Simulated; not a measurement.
# AgAlS2CuZn, a composed functional: a self-consistent calculation at fixed positions

Program: an electronic-structure code (development build), plane waves with its own PAW datasets. The cell is a stack of two films. It was generated, and needn't be a real material.

## Input

Lengths are in Å, energies in eV and positions fractional. Keys for the starting density, mixing and convergence are left out.

```yaml
crystal:
  lattice:
    - [3.281785, 0.022685, 0.012094]
    - [-0.870063, 2.997835, -0.026552]
    - [0.040452, -0.083934, 10.943517]
  atoms:
    - { symbol: Ag, position: [0.801581, 0.49761, 0.321398] }
    - { symbol: Al, position: [0.54503, 0.856686, 0.63114] }
    - { symbol: S, position: [0.811077, 0.580356, 0.082964] }
    - { symbol: S, position: [0.150576, 0.236208, 0.477323] }
    - { symbol: Cu, position: [0.209194, 0.454556, 0.941747] }
    - { symbol: Zn, position: [0.763839, 0.941014, 0.800111] }
kpoints:
  mp_grid: { grid: [6, 6, 2], shift: [0.0, 0.0, 0.0] }
magnetization:
  spin_polarized: false
scf:
  occupations: { method: fermi_dirac }
  lower_state_search: "off"
hamiltonian:
  pseudopotentials: { kind: paw }
  xc:
    exchange: { pbe: { weight: 1.0, kappa: 0.595, mu: 0.1727 } }
    correlation: pbesol
basis:
  ecutwfc: 420
```

## Result

- Free energy: -19785.8847 eV per cell, -3297.6474 eV per atom (its zero depends on the PAW datasets)
- Energy extrapolated to zero smearing: -19785.8432 eV per cell
- Valence electrons: 65
- k-points at the start of the run: 40
- Spin: not polarised

Electrons near each atom are the smooth valence density's integral over a sphere (radii in Å: Ag 1.40, Al 1.40, S 1.32, Cu 1.40, Zn 1.40). The spheres may overlap, only waves up to 11 Å⁻¹ are summed, and the values aren't ionic charges.

| Atom | Electrons |
|---|---|
| Ag 1 | 18.03 |
| Al 2 | 2.32 |
| S 3 | 5.24 |
| S 4 | 5.41 |
| Cu 5 | 18.68 |
| Zn 6 | 11.50 |

Long-wave Fourier components of the smooth valence density, as its integral over the cell times exp(-iG·r), in electrons:

| h k l | d, Å | Re | Im |
|---|---|---|---|
| 0 0 1 | 10.942 | 10.5 | -0.53 |
| 0 0 2 | 5.471 | 0.70 | 26.2 |
| 0 0 3 | 3.647 | 11.0 | 7.25 |
| 1 0 0 | 3.158 | 10.9 | 7.08 |
| 1 0 1 | 3.037 | 10.2 | -14.4 |
| 1 0 -1 | 3.032 | -7.10 | -8.99 |
| 0 1 0 | 3.003 | -20.4 | -2.26 |
| 0 1 -1 | 2.908 | -5.75 | -14.2 |
| 0 1 1 | 2.885 | -8.87 | 15.1 |
| 1 0 2 | 2.739 | -0.58 | -18.5 |
| 0 0 4 | 2.736 | 2.05 | -5.80 |
| 1 0 -2 | 2.732 | 3.48 | -29.7 |
| 0 1 -2 | 2.650 | -11.9 | 5.52 |
| 0 1 2 | 2.616 | -6.67 | -18.5 |

This state isn't known to be the ground state.
